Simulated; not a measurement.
# TlO, PBE: a self-consistent calculation at fixed positions

Program: an electronic-structure code (development build), plane waves with its own PAW datasets. The system is an isolated atom, molecule or cluster in a periodic box.

## Input

Lengths are in Å, energies in eV and positions fractional. Keys for the starting density, mixing and convergence are left out.

```yaml
crystal:
  lattice:
    - [10.236987, 0.0, 0.0]
    - [0.0, 10.236987, 0.0]
    - [0.0, 0.0, 10.236987]
  atoms:
    - { symbol: Tl, position: [0.5, 0.5, 0.415646822], spin: -2.0 }
    - { symbol: O, position: [0.5, 0.5, 0.584353178] }
kpoints:
  mp_grid: { grid: [1, 1, 1], shift: [0.0, 0.0, 0.0] }
magnetization:
  spin_polarized: true
scf:
  occupations: { method: fermi_dirac }
hamiltonian:
  pseudopotentials: { kind: paw }
  xc: pbe
basis:
  ecutwfc: 420
```

## Result

- Free energy: -12006.6007 eV per cell, -6003.3003 eV per atom (its zero depends on the PAW datasets)
- Energy extrapolated to zero smearing: -12006.5998 eV per cell
- Valence electrons: 19
- k-points at the start of the run: 1
- Spin: collinear
- Total spin moment of the cell: about -1.0 μB

Electrons near each atom are the smooth valence density's integral over a sphere (radii in Å: Tl 1.40, O 0.95). The spheres may overlap, only waves up to 11 Å⁻¹ are summed, and the values aren't ionic charges. The spin moments are the program's own, from other spheres that don't overlap.

| Atom | Electrons | Spin moment, μB |
|---|---|---|
| Tl 1 | 11.81 | -0.06 |
| O 2 | 5.65 | -0.41 |

Long-wave Fourier components of the smooth valence density, as its integral over the cell times exp(-iG·r), in electrons:

| h k l | d, Å | Re | Im |
|---|---|---|---|
| 0 0 1 | 10.237 | -15.5 | -2.85 |
| 0 1 0 | 10.237 | -18.1 | 0.00 |
| 1 0 0 | 10.237 | -18.1 | 0.00 |
| 0 1 1 | 7.239 | 14.8 | 2.65 |
| 0 1 -1 | 7.239 | 14.8 | -2.65 |
| 1 0 1 | 7.239 | 14.8 | 2.65 |
| 1 0 -1 | 7.239 | 14.8 | -2.65 |
| 1 1 0 | 7.239 | 17.2 | 0.00 |
| 1 -1 0 | 7.239 | 17.2 | 0.00 |
| 1 1 1 | 5.910 | -14.1 | -2.46 |
| 1 1 -1 | 5.910 | -14.1 | 2.46 |
| 1 -1 1 | 5.910 | -14.1 | -2.46 |
| 1 -1 -1 | 5.910 | -14.1 | 2.46 |
| 0 0 2 | 5.119 | 7.47 | 3.72 |

This state isn't known to be the ground state.
